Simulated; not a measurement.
# N6La3V2, PBE: a self-consistent calculation at fixed positions

Program: an electronic-structure code (development build), plane waves with its own PAW datasets. The cell is a slab in vacuum. It was generated, and needn't be a real material.

## Input

Lengths are in Å, energies in eV and positions fractional. Keys for the starting density, mixing and convergence are left out.

```yaml
crystal:
  lattice:
    - [3.897519, 0.0, 0.0]
    - [1.669522, -10.025009, 0.0]
    - [0.0, 0.0, 13.428397]
  atoms:
    - { symbol: "N", position: [0.854862, 0.261914, 0.25864] }
    - { symbol: "N", position: [0.379668, 0.2015, 0.123396] }
    - { symbol: "N", position: [0.123797, 0.805761, 0.025082] }
    - { symbol: "N", position: [0.541237, 0.89422, 0.164609] }
    - { symbol: La, position: [0.976337, 0.035352, 0.140816] }
    - { symbol: V, position: [0.34077, 0.264907, 0.252832] }
    - { symbol: V, position: [0.575793, 0.808419, 0.033049] }
    - { symbol: "N", position: [0.30756, 0.461114, 0.217931] }
    - { symbol: "N", position: [0.701937, 0.61243, 0.041821] }
    - { symbol: La, position: [0.854267, 0.390913, 0.089361] }
    - { symbol: La, position: [0.141239, 0.690586, 0.205488] }
kpoints:
  mp_grid: { grid: [5, 2, 1], shift: [0.0, 0.5, 0.0] }
magnetization:
  spin_polarized: false
scf:
  occupations: { method: fermi_dirac }
  lower_state_search: "off"
hamiltonian:
  pseudopotentials: { kind: paw }
  xc: pbe
basis:
  ecutwfc: 420
```

## Result

- Free energy: -26884.8291 eV per cell, -2444.0754 eV per atom (its zero depends on the PAW datasets)
- Energy extrapolated to zero smearing: -26884.7167 eV per cell
- Valence electrons: 89
- k-points at the start of the run: 5
- Spin: not polarised

Electrons near each atom are the smooth valence density's integral over a sphere (radii in Å: N 1.02, La 1.40, V 1.40). The spheres may overlap, only waves up to 11 Å⁻¹ are summed, and the values aren't ionic charges.

| Atom | Electrons |
|---|---|
| N 1 | 4.79 |
| N 2 | 4.83 |
| N 3 | 4.83 |
| N 4 | 4.80 |
| La 5 | 8.32 |
| V 6 | 12.94 |
| V 7 | 12.99 |
| N 8 | 4.70 |
| N 9 | 4.64 |
| La 10 | 8.30 |
| La 11 | 8.24 |

Long-wave Fourier components of the smooth valence density, as its integral over the cell times exp(-iG·r), in electrons:

| h k l | d, Å | Re | Im |
|---|---|---|---|
| 0 0 1 | 13.428 | 46.8 | -58.2 |
| 0 1 0 | 10.025 | -0.27 | 0.06 |
| 0 1 1 | 8.033 | -8.27 | 15.1 |
| 0 1 -1 | 8.033 | 14.5 | 11.6 |
| 0 0 2 | 6.714 | -9.02 | -39.6 |
| 0 1 2 | 5.579 | 7.50 | 19.7 |
| 0 1 -2 | 5.579 | 0.88 | 27.3 |
| 0 2 0 | 5.013 | -21.3 | 11.2 |
| 0 2 1 | 4.696 | -3.14 | 22.0 |
| 0 2 -1 | 4.696 | -11.8 | -5.02 |
| 0 0 3 | 4.476 | -5.39 | -1.76 |
| 0 1 3 | 4.087 | 9.44 | 4.09 |
| 0 1 -3 | 4.087 | -16.0 | 15.6 |
| 0 2 2 | 4.017 | 7.62 | 5.07 |

This state isn't known to be the ground state.
